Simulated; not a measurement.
# S8Ta2Lu2, a composed functional: a self-consistent calculation at fixed positions

Program: an electronic-structure code (development build), plane waves with its own PAW datasets. The cell is a known structure type with other elements put in, at an estimated volume. It was generated, and needn't be a real material.

## Input

Lengths are in Å, energies in eV and positions fractional. Keys for the starting density, mixing and convergence are left out.

```yaml
crystal:
  lattice:
    - [6.366135, 0.0, 0.0]
    - [0.0, 6.589678, 0.0]
    - [-0.651375, 0.0, 6.115292]
  atoms:
    - { symbol: S, position: [0.0995, 0.0844, 0.2505] }
    - { symbol: S, position: [0.4005, 0.0844, 0.7495] }
    - { symbol: S, position: [0.9005, 0.9156, 0.7495] }
    - { symbol: S, position: [0.5995, 0.9156, 0.2505] }
    - { symbol: S, position: [0.5018, 0.433, 0.2704] }
    - { symbol: S, position: [0.9982, 0.433, 0.7296] }
    - { symbol: S, position: [0.4982, 0.567, 0.7296] }
    - { symbol: S, position: [0.0018, 0.567, 0.2704] }
    - { symbol: Ta, position: [0.25, 0.3038, 0.0] }
    - { symbol: Ta, position: [0.75, 0.6962, 0.0] }
    - { symbol: Lu, position: [0.25, 0.7681, 0.5] }
    - { symbol: Lu, position: [0.75, 0.2319, 0.5] }
kpoints:
  mp_grid: { grid: [3, 3, 3], shift: [0.5, 0.0, 0.0] }
magnetization:
  spin_polarized: false
scf:
  occupations: { method: fermi_dirac, width: 0.0293 }
  lower_state_search: "off"
hamiltonian:
  pseudopotentials: { kind: paw }
  xc: { exchange: { pbe: 0.42, rpbe: 0.58 }, correlation: pbesol }
basis:
  ecutwfc: 420
```

## Result

- Free energy: -56680.7570 eV per cell, -4723.3964 eV per atom (its zero depends on the PAW datasets)
- Energy extrapolated to zero smearing: -56680.7570 eV per cell
- Valence electrons: 124
- k-points at the start of the run: 10
- Spin: not polarised

Electrons near each atom are the smooth valence density's integral over a sphere (radii in Å: S 1.32, Ta 1.40, Lu 1.40). The spheres may overlap, only waves up to 11 Å⁻¹ are summed, and the values aren't ionic charges.

| Atom | Electrons |
|---|---|
| S 1 | 5.39 |
| S 2 | 5.39 |
| S 3 | 5.39 |
| S 4 | 5.39 |
| S 5 | 5.58 |
| S 6 | 5.58 |
| S 7 | 5.58 |
| S 8 | 5.58 |
| Ta 9 | 11.16 |
| Ta 10 | 11.16 |
| Lu 11 | 22.99 |
| Lu 12 | 22.99 |

Long-wave Fourier components of the smooth valence density, as its integral over the cell times exp(-iG·r), in electrons:

| h k l | d, Å | Re | Im |
|---|---|---|---|
| 0 1 0 | 6.590 | -2.98 | 0.00 |
| 0 0 1 | 6.115 | -25.9 | 0.00 |
| 1 1 0 | 4.565 | 18.5 | 0.00 |
| 1 -1 0 | 4.565 | -18.5 | 0.00 |
| 0 1 1 | 4.482 | -8.68 | 0.00 |
| 0 1 -1 | 4.482 | -8.68 | 0.00 |
| 1 1 -1 | 3.800 | -53.5 | 0.00 |
| 1 -1 -1 | 3.800 | 53.5 | 0.00 |
| 1 1 1 | 3.531 | -51.2 | 0.00 |
| 1 -1 1 | 3.531 | 51.2 | 0.00 |
| 0 2 0 | 3.295 | -32.4 | 0.00 |
| 2 0 0 | 3.165 | -33.8 | 0.00 |
| 0 0 2 | 3.058 | 26.0 | 0.00 |
| 2 0 -1 | 2.941 | 30.3 | 0.00 |

This state isn't known to be the ground state.
